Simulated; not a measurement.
# Nb2Au2O6, r2SCAN: a self-consistent calculation at fixed positions

Program: an electronic-structure code (development build), plane waves with its own PAW datasets. The cell is a known structure type with other elements put in, at an estimated volume. It was generated, and needn't be a real material.

## Input

Lengths are in Å, energies in eV and positions fractional. Keys for the starting density, mixing and convergence are left out.

```yaml
crystal:
  lattice:
    - [5.30441129, 0.0, 0.0]
    - [-2.65220565, 4.59375695, 0.0]
    - [0.0, -3.06250101, 4.91555644]
  atoms:
    - { symbol: Nb, position: [0.3602, 0.7204, 0.0806] }
    - { symbol: Nb, position: [0.6398, 0.2796, 0.9194] }
    - { symbol: Au, position: [0.1478, 0.2956, 0.4434] }
    - { symbol: Au, position: [0.8522, 0.7044, 0.5566] }
    - { symbol: O, position: [0.5626, 0.5144, 0.7278] }
    - { symbol: O, position: [0.2134, 0.776, 0.7278] }
    - { symbol: O, position: [0.9518, 0.1652, 0.7278] }
    - { symbol: O, position: [0.4374, 0.4856, 0.2722] }
    - { symbol: O, position: [0.7866, 0.224, 0.2722] }
    - { symbol: O, position: [0.0482, 0.8348, 0.2722] }
kpoints:
  mp_grid: { grid: [4, 5, 4], shift: [0.5, 0.5, 0.5] }
magnetization:
  spin_polarized: false
scf:
  occupations: { method: fermi_dirac }
  lower_state_search: "off"
hamiltonian:
  pseudopotentials: { kind: paw }
  xc: r2scan
basis:
  ecutwfc: 500
```

## Result

- Free energy: -38856.2321 eV per cell, -3885.6232 eV per atom (its zero depends on the PAW datasets)
- Energy extrapolated to zero smearing: -38856.1334 eV per cell
- Valence electrons: 100
- k-points at the start of the run: 40
- Spin: not polarised

Electrons near each atom are the smooth valence density's integral over a sphere (radii in Å: Nb 1.40, Au 1.40, O 0.95). The spheres may overlap, only waves up to 11 Å⁻¹ are summed, and the values aren't ionic charges.

| Atom | Electrons |
|---|---|
| Nb 1 | 11.15 |
| Nb 2 | 11.15 |
| Au 3 | 18.64 |
| Au 4 | 18.64 |
| O 5 | 5.76 |
| O 6 | 5.76 |
| O 7 | 5.76 |
| O 8 | 5.76 |
| O 9 | 5.76 |
| O 10 | 5.76 |

Long-wave Fourier components of the smooth valence density, as its integral over the cell times exp(-iG·r), in electrons:

| h k l | d, Å | Re | Im |
|---|---|---|---|
| 0 0 1 | 4.916 | -16.5 | 0.00 |
| 0 1 -1 | 4.386 | 8.81 | 0.00 |
| 1 0 0 | 4.386 | 8.81 | 0.00 |
| 1 -1 0 | 4.386 | 8.81 | 0.00 |
| 0 1 0 | 3.899 | -14.3 | 0.00 |
| 1 0 -1 | 3.899 | -14.3 | 0.00 |
| 1 -1 1 | 3.899 | -14.3 | 0.00 |
| 1 0 1 | 2.875 | -28.5 | 0.00 |
| 1 -1 -1 | 2.875 | -28.5 | 0.00 |
| 0 1 -2 | 2.875 | -28.5 | 0.00 |
| 1 1 -1 | 2.652 | 20.7 | 0.00 |
| 1 -2 1 | 2.652 | 20.7 | 0.00 |
| 2 -1 0 | 2.652 | 20.7 | 0.00 |
| 0 1 1 | 2.482 | 0.77 | 0.00 |

This state isn't known to be the ground state.
